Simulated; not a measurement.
# ScMn4Al8, PBE: a self-consistent calculation at fixed positions

Program: an electronic-structure code (development build), plane waves with its own PAW datasets. The cell is strained, with displaced atoms. It was generated, and needn't be a real material.

## Input

Lengths are in Å, energies in eV and positions fractional. Keys for the starting density, mixing and convergence are left out.

```yaml
crystal:
  lattice:
    - [0.001388, -0.010096, 5.10767]
    - [4.43382, -4.436118, 2.563785]
    - [4.425377, 4.429062, -2.56138]
  atoms:
    - { symbol: Sc, position: [0.991191, 0.000157, 0.00019] }
    - { symbol: Mn, position: [0.500581, 0.009577, 0.507057], spin: 4.5 }
    - { symbol: Mn, position: [0.502183, 0.50333, 0.002269], spin: 4.5 }
    - { symbol: Mn, position: [0.003235, 0.995646, 0.495793], spin: 4.5 }
    - { symbol: Mn, position: [0.009397, 0.493336, 0.005914], spin: 4.5 }
    - { symbol: Al, position: [0.505067, 0.768744, 0.775922] }
    - { symbol: Al, position: [0.283297, 0.215624, 0.77925] }
    - { symbol: Al, position: [0.506409, 0.220682, 0.214976] }
    - { symbol: Al, position: [0.725818, 0.776035, 0.224143] }
    - { symbol: Al, position: [0.004494, 0.330198, 0.337415] }
    - { symbol: Al, position: [0.323778, 0.659401, 0.329666] }
    - { symbol: Al, position: [0.996286, 0.676401, 0.656182] }
    - { symbol: Al, position: [0.661973, 0.332865, 0.654281] }
kpoints:
  mp_grid: { grid: [4, 3, 3], shift: [0.0, 0.0, 0.0] }
magnetization:
  spin_polarized: true
scf:
  occupations: { method: tetrahedron }
hamiltonian:
  pseudopotentials: { kind: paw }
  xc: pbe
basis:
  ecutwfc: 420
```

## Result

- Free energy: -22034.7875 eV per cell, -1694.9837 eV per atom (its zero depends on the PAW datasets)
- Valence electrons: 95
- k-points at the start of the run: 19
- Spin: collinear, with every site's spin moment under 0.01 μB

Electrons near each atom are the smooth valence density's integral over a sphere (radii in Å: Sc 1.40, Mn 1.40, Al 1.40). The spheres may overlap, only waves up to 11 Å⁻¹ are summed, and the values aren't ionic charges.

| Atom | Electrons |
|---|---|
| Sc 1 | 9.42 |
| Mn 2 | 14.77 |
| Mn 3 | 14.75 |
| Mn 4 | 14.80 |
| Mn 5 | 14.75 |
| Al 6 | 2.34 |
| Al 7 | 2.34 |
| Al 8 | 2.38 |
| Al 9 | 2.36 |
| Al 10 | 2.22 |
| Al 11 | 2.22 |
| Al 12 | 2.20 |
| Al 13 | 2.19 |

Long-wave Fourier components of the smooth valence density, as its integral over the cell times exp(-iG·r), in electrons:

| h k l | d, Å | Re | Im |
|---|---|---|---|
| 0 1 0 | 6.268 | 6.74 | -0.72 |
| 0 0 1 | 6.258 | 6.53 | -0.62 |
| 1 1 -1 | 4.432 | 6.06 | -0.12 |
| 0 1 1 | 4.430 | -40.4 | 1.11 |
| 0 1 -1 | 4.428 | -40.4 | -0.91 |
| 1 1 0 | 4.426 | 6.40 | 1.38 |
| 1 0 -1 | 4.424 | 6.16 | 1.41 |
| 1 0 0 | 4.417 | 6.26 | -0.28 |
| 1 2 -1 | 3.137 | 6.51 | 0.56 |
| 1 2 0 | 3.135 | 6.19 | 2.95 |
| 0 2 0 | 3.134 | 45.5 | -0.43 |
| 1 1 -2 | 3.134 | 6.15 | -0.98 |
| 1 0 -2 | 3.131 | 6.22 | -1.38 |
| 0 0 2 | 3.129 | 45.8 | -1.66 |

A later search on this cell and these settings reached a state 23 meV per atom lower, so the state above isn't the ground state.
